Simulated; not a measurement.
# Br6Au2Rb2, a composed functional: a self-consistent calculation at fixed positions

Program: an electronic-structure code (development build), plane waves with its own PAW datasets. The cell is strained, with displaced atoms. It was generated, and needn't be a real material.

## Input

Lengths are in Å, energies in eV and positions fractional. Keys for the starting density, mixing and convergence are left out.

```yaml
crystal:
  lattice:
    - [0.042961, 7.191422, 0.013]
    - [3.207965, -3.567057, 5.61492]
    - [5.369657, 3.617592, -5.552086]
  atoms:
    - { symbol: Br, position: [0.283875, 0.216273, 0.619818] }
    - { symbol: Br, position: [0.680835, 0.773067, 0.358907] }
    - { symbol: Au, position: [0.972808, 0.987759, 0.979387] }
    - { symbol: Rb, position: [0.760138, 0.211032, 0.712601] }
    - { symbol: Rb, position: [0.274883, 0.75389, 0.27344] }
    - { symbol: Au, position: [0.48583, 0.474487, 0.518314] }
    - { symbol: Br, position: [0.214286, 0.198257, 0.189058] }
    - { symbol: Br, position: [0.219302, 0.790573, 0.799888] }
    - { symbol: Br, position: [0.720398, 0.782103, 0.865858] }
    - { symbol: Br, position: [0.780575, 0.233144, 0.147441] }
kpoints:
  mp_grid: { grid: [3, 3, 3], shift: [0.0, 0.5, 0.0] }
magnetization:
  spin_polarized: false
scf:
  occupations: { method: gaussian, width: 0.1827 }
  lower_state_search: "off"
hamiltonian:
  pseudopotentials: { kind: paw }
  xc:
    exchange: { pbe: { weight: 1.0, kappa: 0.641, mu: 0.2574 } }
    correlation: pbesol
basis:
  ecutwfc: 420
```

## Result

- Free energy: -49853.8879 eV per cell, -4985.3888 eV per atom (its zero depends on the PAW datasets)
- Energy extrapolated to zero smearing: -49853.8879 eV per cell
- Valence electrons: 98
- k-points at the start of the run: 14
- Spin: not polarised

Electrons near each atom are the smooth valence density's integral over a sphere (radii in Å: Br 1.40, Au 1.40, Rb 1.40). The spheres may overlap, only waves up to 11 Å⁻¹ are summed, and the values aren't ionic charges.

| Atom | Electrons |
|---|---|
| Br 1 | 6.73 |
| Br 2 | 6.09 |
| Au 3 | 18.37 |
| Rb 4 | 7.43 |
| Rb 5 | 7.43 |
| Au 6 | 18.16 |
| Br 7 | 6.08 |
| Br 8 | 6.10 |
| Br 9 | 6.75 |
| Br 10 | 6.12 |

Long-wave Fourier components of the smooth valence density, as its integral over the cell times exp(-iG·r), in electrons:

| h k l | d, Å | Re | Im |
|---|---|---|---|
| 0 0 1 | 7.406 | 0.54 | 3.28 |
| 0 1 0 | 6.224 | 9.07 | -1.09 |
| 1 0 0 | 6.060 | -2.19 | 1.01 |
| 1 -1 1 | 6.041 | 0.71 | 5.57 |
| 0 1 -1 | 5.598 | 29.3 | 2.90 |
| 1 0 1 | 5.507 | 29.3 | 8.34 |
| 1 -1 0 | 5.440 | 28.8 | 4.78 |
| 0 1 1 | 4.219 | 31.8 | 5.83 |
| 1 -1 2 | 4.171 | 34.7 | 2.24 |
| 1 0 -1 | 4.154 | 35.9 | 5.51 |
| 1 1 0 | 3.719 | 29.3 | 3.01 |
| 0 0 2 | 3.703 | 8.66 | -0.86 |
| 1 -2 1 | 3.690 | 28.5 | -9.61 |
| 0 1 -2 | 3.664 | 21.0 | -8.21 |

This state isn't known to be the ground state.
